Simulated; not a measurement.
# NiHg2, HSE06: a self-consistent calculation at fixed positions

Program: an electronic-structure code (development build), plane waves with its own PAW datasets. The cell is a known structure type with other elements put in, then strained and with its atoms displaced. It was generated, and needn't be a real material.

## Input

Lengths are in Å, energies in eV and positions fractional. Keys for the starting density, mixing and convergence are left out.

```yaml
crystal:
  lattice:
    - [0.014941, -1.862245, 3.023342]
    - [1.018354, -1.560766, -3.024202]
    - [5.17072, 1.562149, 3.026373]
  atoms:
    - { symbol: Ni, position: [0.0361, 0.003298, 0.007331], spin: 2.0 }
    - { symbol: Hg, position: [0.718376, 0.224941, 0.732748] }
    - { symbol: Hg, position: [0.243202, 0.727484, 0.251208] }
kpoints:
  mp_grid: { grid: [6, 6, 3], shift: [0, 0, 0] }
magnetization:
  spin_polarized: true
scf:
  occupations: { method: gaussian, width: 0.2074 }
hamiltonian:
  pseudopotentials: { kind: paw }
  xc: hse06
basis:
  ecutwfc: 420
```

## Result

- Free energy: -33470.0905 eV per cell, -11156.6968 eV per atom (its zero depends on the PAW datasets)
- Energy extrapolated to zero smearing: -33470.0853 eV per cell
- Valence electrons: 58
- k-points at the start of the run: 56
- Spin: collinear
- Total spin moment of the cell: about 0.9 μB

Electrons near each atom are the smooth valence density's integral over a sphere (radii in Å: Ni 1.38, Hg 1.40). The spheres may overlap, only waves up to 11 Å⁻¹ are summed, and the values aren't ionic charges. The spin moments are the program's own, from other spheres that don't overlap.

| Atom | Electrons | Spin moment, μB |
|---|---|---|
| Ni 1 | 17.66 | 0.94 |
| Hg 2 | 18.61 | 0.01 |
| Hg 3 | 18.66 | 0.01 |

Long-wave Fourier components of the smooth valence density, as its integral over the cell times exp(-iG·r), in electrons:

| h k l | d, Å | Re | Im |
|---|---|---|---|
| 0 0 1 | 5.839 | 14.5 | -0.86 |
| 0 1 0 | 3.042 | 13.9 | -0.27 |
| 1 0 0 | 3.041 | 11.3 | -3.33 |
| 1 -1 1 | 3.024 | 16.4 | -3.38 |
| 0 0 2 | 2.919 | -10.8 | -3.70 |
| 0 1 -1 | 2.915 | -10.8 | -2.07 |
| 1 0 1 | 2.914 | -10.9 | -7.78 |
| 1 -1 0 | 2.894 | -11.0 | -2.07 |
| 0 1 1 | 2.523 | 33.0 | 3.37 |
| 1 0 -1 | 2.523 | 33.2 | -0.74 |
| 1 -1 2 | 2.516 | 32.6 | -2.16 |
| 0 1 -2 | 2.319 | 13.7 | 0.94 |
| 1 0 2 | 2.318 | 14.7 | -2.91 |
| 1 -1 -1 | 2.306 | 11.2 | -1.84 |

This state isn't known to be the ground state.
